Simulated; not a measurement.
# In5CoHo, PBE: a self-consistent calculation at fixed positions

Program: an electronic-structure code (development build), plane waves with its own PAW datasets. The cell matches entry 1524639 of the Crystallography Open Database, at 1.015 times its volume per atom.

## Input

Lengths are in Å, energies in eV and positions fractional. Keys for the starting density, mixing and convergence are left out.

```yaml
crystal:
  lattice:
    - [4.569671, 0.0, 0.0]
    - [0.0, 4.569671, 0.0]
    - [0.0, 0.0, 7.44795]
  atoms:
    - { symbol: In, position: [0.0, 0.5, 0.3051] }
    - { symbol: In, position: [0.5, 0.0, 0.3051] }
    - { symbol: In, position: [0.0, 0.5, 0.6949] }
    - { symbol: In, position: [0.5, 0.0, 0.6949] }
    - { symbol: Co, position: [0.0, 0.0, 0.5] }
    - { symbol: In, position: [0.5, 0.5, 0.0] }
    - { symbol: Ho, position: [0.0, 0.0, 0.0] }
kpoints:
  mp_grid: { grid: [4, 4, 3], shift: [0.5, 0.5, 0.0] }
magnetization:
  spin_polarized: false
scf:
  occupations: { method: fermi_dirac }
  lower_state_search: "off"
hamiltonian:
  pseudopotentials: { kind: paw }
  xc: pbe
basis:
  ecutwfc: 420
```

## Result

- Free energy: -44434.2645 eV per cell, -6347.7521 eV per atom (its zero depends on the PAW datasets)
- Energy extrapolated to zero smearing: -44433.8983 eV per cell
- Valence electrons: 103
- k-points at the start of the run: 6
- Spin: not polarised

Electrons near each atom are the smooth valence density's integral over a sphere (radii in Å: In 1.40, Co 1.39, Ho 1.40). The spheres may overlap, only waves up to 11 Å⁻¹ are summed, and the values aren't ionic charges.

| Atom | Electrons |
|---|---|
| In 1 | 11.54 |
| In 2 | 11.54 |
| In 3 | 11.54 |
| In 4 | 11.54 |
| Co 5 | 16.63 |
| In 6 | 11.52 |
| Ho 7 | 19.01 |

Long-wave Fourier components of the smooth valence density, as its integral over the cell times exp(-iG·r), in electrons:

| h k l | d, Å | Re | Im |
|---|---|---|---|
| 0 0 1 | 7.448 | -1.06 | 0.00 |
| 0 1 0 | 4.570 | 21.8 | 0.00 |
| 1 0 0 | 4.570 | 21.8 | 0.00 |
| 0 1 1 | 3.895 | -7.58 | 0.00 |
| 0 1 -1 | 3.895 | -7.58 | 0.00 |
| 1 0 1 | 3.895 | -7.58 | 0.00 |
| 1 0 -1 | 3.895 | -7.58 | 0.00 |
| 0 0 2 | 3.724 | 10.9 | 0.00 |
| 1 1 0 | 3.231 | 3.14 | 0.00 |
| 1 -1 0 | 3.231 | 3.14 | 0.00 |
| 1 1 1 | 2.964 | 18.5 | 0.00 |
| 1 1 -1 | 2.964 | 18.5 | 0.00 |
| 1 -1 1 | 2.964 | 18.5 | 0.00 |
| 1 -1 -1 | 2.964 | 18.5 | 0.00 |

This state isn't known to be the ground state.
